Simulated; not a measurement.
# Tb2Te2, PBE: a self-consistent calculation at fixed positions

Program: an electronic-structure code (development build), plane waves with its own PAW datasets. The cell is strained, with displaced atoms. It was generated, and needn't be a real material.

## Input

Lengths are in Å, energies in eV and positions fractional. Keys for the starting density, mixing and convergence are left out.

```yaml
crystal:
  lattice:
    - [-3.062845, -0.08147, 3.006975]
    - [2.973674, 0.032699, 2.917804]
    - [0.11417, 6.01923, -0.048771]
  atoms:
    - { symbol: Tb, position: [0.00141, 0.003553, 0.995372] }
    - { symbol: Tb, position: [0.504556, 0.504389, 0.48228] }
    - { symbol: Te, position: [0.996138, 0.013537, 0.493691] }
    - { symbol: Te, position: [0.507085, 0.509443, 0.996535] }
kpoints:
  mp_grid: { grid: [4, 4, 3], shift: [0.0, 0.0, 0.0] }
magnetization:
  spin_polarized: false
scf:
  occupations: { method: fermi_dirac }
  lower_state_search: "off"
hamiltonian:
  pseudopotentials: { kind: paw }
  xc: pbe
basis:
  ecutwfc: 420
```

## Result

- Free energy: -33843.3368 eV per cell, -8460.8342 eV per atom (its zero depends on the PAW datasets)
- Energy extrapolated to zero smearing: -33842.5224 eV per cell
- Valence electrons: 70
- k-points at the start of the run: 26
- Spin: not polarised

Electrons near each atom are the smooth valence density's integral over a sphere (radii in Å: Tb 1.40, Te 1.40). The spheres may overlap, only waves up to 11 Å⁻¹ are summed, and the values aren't ionic charges.

| Atom | Electrons |
|---|---|
| Tb 1 | 16.99 |
| Tb 2 | 16.99 |
| Te 3 | 14.36 |
| Te 4 | 14.37 |

Long-wave Fourier components of the smooth valence density, as its integral over the cell times exp(-iG·r), in electrons:

| h k l | d, Å | Re | Im |
|---|---|---|---|
| 0 0 1 | 6.015 | 0.10 | -1.60 |
| 1 0 0 | 4.289 | 0.01 | 1.13 |
| 0 1 0 | 4.165 | -0.02 | -0.23 |
| 1 0 -1 | 3.557 | 4.50 | -1.45 |
| 0 1 1 | 3.449 | 4.58 | 2.05 |
| 1 0 1 | 3.431 | 4.58 | 0.89 |
| 0 1 -1 | 3.401 | 4.58 | -0.27 |
| 1 -1 0 | 3.016 | 42.3 | 1.32 |
| 0 0 2 | 3.008 | 41.9 | 4.42 |
| 1 1 0 | 2.961 | 41.6 | -2.54 |
| 1 -1 -1 | 2.737 | 0.09 | 0.40 |
| 1 1 -1 | 2.673 | 0.11 | 0.93 |
| 1 -1 1 | 2.656 | 0.14 | -1.66 |
| 1 1 1 | 2.640 | -0.01 | -1.12 |

This state isn't known to be the ground state.
